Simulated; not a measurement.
# Nb4Ni4Si4, PBE: a self-consistent calculation at fixed positions

Program: an electronic-structure code (development build), plane waves with its own PAW datasets. The cell is a known structure type with other elements put in, then strained and with its atoms displaced. It was generated, and needn't be a real material.

## Input

Lengths are in Å, energies in eV and positions fractional. Keys for the starting density, mixing and convergence are left out.

```yaml
crystal:
  lattice:
    - [6.014611, -0.112014, 0.006229]
    - [-0.066691, 3.665989, -0.04124]
    - [0.007148, -0.079476, 6.936527]
  atoms:
    - { symbol: Nb, position: [0.008704, 0.257646, 0.153749] }
    - { symbol: Nb, position: [0.490443, 0.775814, 0.666637] }
    - { symbol: Nb, position: [0.535031, 0.237566, 0.337324] }
    - { symbol: Nb, position: [0.97146, 0.784178, 0.842522] }
    - { symbol: Ni, position: [0.14449, 0.251938, 0.559311] }
    - { symbol: Ni, position: [0.354079, 0.733964, 0.051877] }
    - { symbol: Ni, position: [0.64283, 0.239443, 0.939126] }
    - { symbol: Ni, position: [0.838198, 0.758397, 0.432269] }
    - { symbol: Si, position: [0.789832, 0.239498, 0.618265] }
    - { symbol: Si, position: [0.734317, 0.716101, 0.14392] }
    - { symbol: Si, position: [0.299117, 0.248392, 0.872555] }
    - { symbol: Si, position: [0.220141, 0.758459, 0.3722] }
kpoints:
  mp_grid: { grid: [3, 5, 3], shift: [0.0, 0.0, 0.0] }
magnetization:
  spin_polarized: false
scf:
  occupations: { method: fermi_dirac }
  lower_state_search: "off"
hamiltonian:
  pseudopotentials: { kind: paw }
  xc: pbe
basis:
  ecutwfc: 420
```

## Result

- Free energy: -44117.9522 eV per cell, -3676.4960 eV per atom (its zero depends on the PAW datasets)
- Energy extrapolated to zero smearing: -44117.8374 eV per cell
- Valence electrons: 140
- k-points at the start of the run: 23
- Spin: not polarised

Electrons near each atom are the smooth valence density's integral over a sphere (radii in Å: Nb 1.40, Ni 1.38, Si 1.40). The spheres may overlap, only waves up to 11 Å⁻¹ are summed, and the values aren't ionic charges.

| Atom | Electrons |
|---|---|
| Nb 1 | 11.67 |
| Nb 2 | 11.62 |
| Nb 3 | 11.64 |
| Nb 4 | 11.58 |
| Ni 5 | 18.28 |
| Ni 6 | 18.30 |
| Ni 7 | 18.39 |
| Ni 8 | 18.54 |
| Si 9 | 4.39 |
| Si 10 | 4.49 |
| Si 11 | 4.38 |
| Si 12 | 4.04 |

Long-wave Fourier components of the smooth valence density, as its integral over the cell times exp(-iG·r), in electrons:

| h k l | d, Å | Re | Im |
|---|---|---|---|
| 0 0 1 | 6.935 | 1.28 | 0.01 |
| 1 0 0 | 6.012 | -1.32 | 4.01 |
| 1 0 1 | 4.546 | -13.7 | -2.48 |
| 1 0 -1 | 4.539 | -18.0 | -0.37 |
| 0 1 0 | 3.663 | 3.35 | -0.41 |
| 0 0 2 | 3.468 | 28.6 | 2.40 |
| 0 1 -1 | 3.270 | -1.49 | -2.49 |
| 0 1 1 | 3.209 | -1.49 | 3.32 |
| 1 -1 0 | 3.181 | 0.64 | 3.88 |
| 1 1 0 | 3.078 | -0.51 | 1.47 |
| 2 0 0 | 3.006 | 6.00 | -1.01 |
| 1 0 2 | 3.006 | -29.2 | -3.89 |
| 1 0 -2 | 3.002 | 28.3 | -0.40 |
| 1 -1 1 | 2.914 | -34.7 | 0.15 |

This state isn't known to be the ground state.
